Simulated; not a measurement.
# Ti2Cl6, r2SCAN: a self-consistent calculation at fixed positions

Program: an electronic-structure code (development build), plane waves with its own PAW datasets. The cell is a known structure type with other elements put in, at an estimated volume. It was generated, and needn't be a real material.

## Input

Lengths are in Å, energies in eV and positions fractional. Keys for the starting density, mixing and convergence are left out.

```yaml
crystal:
  lattice:
    - [4.826024, 0.0, 4.826024]
    - [0.0, 4.826024, 0.0]
    - [4.826024, 0.0, -4.826024]
  atoms:
    - { symbol: Ti, position: [0.0, 0.0, 0.0], spin: 1.0 }
    - { symbol: Ti, position: [0.5, 0.0, 0.5], spin: 1.0 }
    - { symbol: Cl, position: [0.25, 0.0, 0.25] }
    - { symbol: Cl, position: [0.75, 0.0, 0.75] }
    - { symbol: Cl, position: [0.0, 0.5, 0.0] }
    - { symbol: Cl, position: [0.5, 0.5, 0.5] }
    - { symbol: Cl, position: [0.25, 0.0, 0.75] }
    - { symbol: Cl, position: [0.75, 0.0, 0.25] }
kpoints:
  mp_grid: { grid: [3, 4, 3], shift: [0.0, 0.0, 0.0] }
magnetization:
  spin_polarized: true
scf:
  occupations: { method: fermi_dirac }
hamiltonian:
  pseudopotentials: { kind: paw }
  xc: r2scan
basis:
  ecutwfc: 500
```

## Result

- Free energy: -11523.8792 eV per cell, -1440.4849 eV per atom (its zero depends on the PAW datasets)
- Energy extrapolated to zero smearing: -11523.8137 eV per cell
- Valence electrons: 66
- k-points at the start of the run: 19 (the crystal's symmetry wasn't imposed)
- Spin: collinear
- Total spin moment of the cell: about 2.0 μB

Electrons near each atom are the smooth valence density's integral over a sphere (radii in Å: Ti 1.40, Cl 1.28). The spheres may overlap, only waves up to 11 Å⁻¹ are summed, and the values aren't ionic charges. The spin moments are the program's own, from other spheres that don't overlap.

| Atom | Electrons | Spin moment, μB |
|---|---|---|
| Ti 1 | 10.80 | 0.83 |
| Ti 2 | 10.80 | 0.83 |
| Cl 3 | 6.28 | -0.02 |
| Cl 4 | 6.28 | -0.02 |
| Cl 5 | 6.28 | -0.01 |
| Cl 6 | 6.28 | -0.01 |
| Cl 7 | 6.28 | -0.01 |
| Cl 8 | 6.28 | -0.01 |

Long-wave Fourier components of the smooth valence density, as the integral over the cell of the density times exp(-iG·r), in electrons:

| h k l | d, Å | Re | Im |
|---|---|---|---|
| 0 1 0 | 4.826 | 29.3 | 0.00 |
| 1 0 1 | 4.826 | 29.3 | 0.00 |
| 1 0 -1 | 4.826 | 29.3 | 0.00 |
| 0 1 1 | 3.940 | 0.02 | 0.00 |
| 0 1 -1 | 3.940 | -0.02 | 0.00 |
| 1 1 0 | 3.940 | 0.02 | 0.00 |
| 1 -1 0 | 3.940 | -0.02 | 0.00 |
| 0 0 2 | 3.413 | 7.36 | 0.00 |
| 1 1 1 | 3.413 | 7.37 | 0.00 |
| 1 1 -1 | 3.413 | 7.35 | 0.00 |
| 1 -1 1 | 3.413 | 7.37 | 0.00 |
| 1 -1 -1 | 3.413 | 7.35 | 0.00 |
| 2 0 0 | 3.413 | 7.36 | 0.00 |
| 0 1 2 | 2.786 | -5.20 | 0.00 |

This state isn't known to be the ground state.
